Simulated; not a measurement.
# Y2Ge2Be2, r2SCAN: a self-consistent calculation at fixed positions

Program: an electronic-structure code (development build), plane waves with its own PAW datasets. The cell is a known structure type with other elements put in, at an estimated volume, with no exact symmetry. It was generated, and needn't be a real material.

## Input

Lengths are in Å, energies in eV and positions fractional. Keys for the starting density, mixing and convergence are left out.

```yaml
crystal:
  lattice:
    - [3.79138715, 0.01605535, 0.00355806]
    - [1.87500215, -4.7774407, -0.06307898]
    - [-0.00506411, -0.07162486, -5.35554131]
  atoms:
    - { symbol: "Y", position: [0.299888, 0.39982, 0.756915] }
    - { symbol: "Y", position: [0.705471, 0.592537, 0.263617] }
    - { symbol: Ge, position: [0.576106, 0.805709, 0.743738] }
    - { symbol: Ge, position: [0.382312, 0.216984, 0.260521] }
    - { symbol: Be, position: [0.992958, 0.992957, 0.015601] }
    - { symbol: Be, position: [0.006447, 0.002109, 0.482456] }
kpoints:
  mp_grid: { grid: [5, 4, 4], shift: [0.0, 0.0, 0.0] }
magnetization:
  spin_polarized: false
scf:
  occupations: { method: fermi_dirac }
  lower_state_search: "off"
hamiltonian:
  pseudopotentials: { kind: paw }
  xc: r2scan
basis:
  ecutwfc: 500
```

## Result

- Free energy: -16513.4526 eV per cell, -2752.2421 eV per atom (its zero depends on the PAW datasets)
- Energy extrapolated to zero smearing: -16513.4054 eV per cell
- Valence electrons: 54
- k-points at the start of the run: 42
- Spin: not polarised

Electrons near each atom are the smooth valence density's integral over a sphere (radii in Å: Y 1.40, Ge 1.40, Be 1.31). The spheres may overlap, only waves up to 11 Å⁻¹ are summed, and the values aren't ionic charges.

| Atom | Electrons |
|---|---|
| Y 1 | 9.11 |
| Y 2 | 9.18 |
| Ge 3 | 13.31 |
| Ge 4 | 13.39 |
| Be 5 | 1.78 |
| Be 6 | 1.90 |

Long-wave Fourier components of the smooth valence density, as its integral over the cell times exp(-iG·r), in electrons:

| h k l | d, Å | Re | Im |
|---|---|---|---|
| 0 0 1 | 5.354 | -1.65 | -0.27 |
| 0 1 0 | 4.784 | -4.06 | -0.73 |
| 0 1 1 | 3.616 | -13.3 | 1.35 |
| 1 0 0 | 3.535 | -19.2 | -2.23 |
| 0 1 -1 | 3.521 | 13.1 | -1.57 |
| 1 1 0 | 3.514 | -18.5 | -0.99 |
| 1 0 -1 | 2.966 | 1.93 | 1.44 |
| 1 1 1 | 2.949 | 3.21 | 1.11 |
| 1 0 1 | 2.934 | -0.30 | -2.09 |
| 1 1 -1 | 2.927 | -1.58 | 0.10 |
| 0 0 2 | 2.677 | -26.3 | 1.67 |
| 1 -1 0 | 2.451 | 12.3 | 0.86 |
| 1 2 0 | 2.430 | 13.5 | 0.17 |
| 0 2 0 | 2.392 | -11.0 | 2.16 |

This state isn't known to be the ground state.
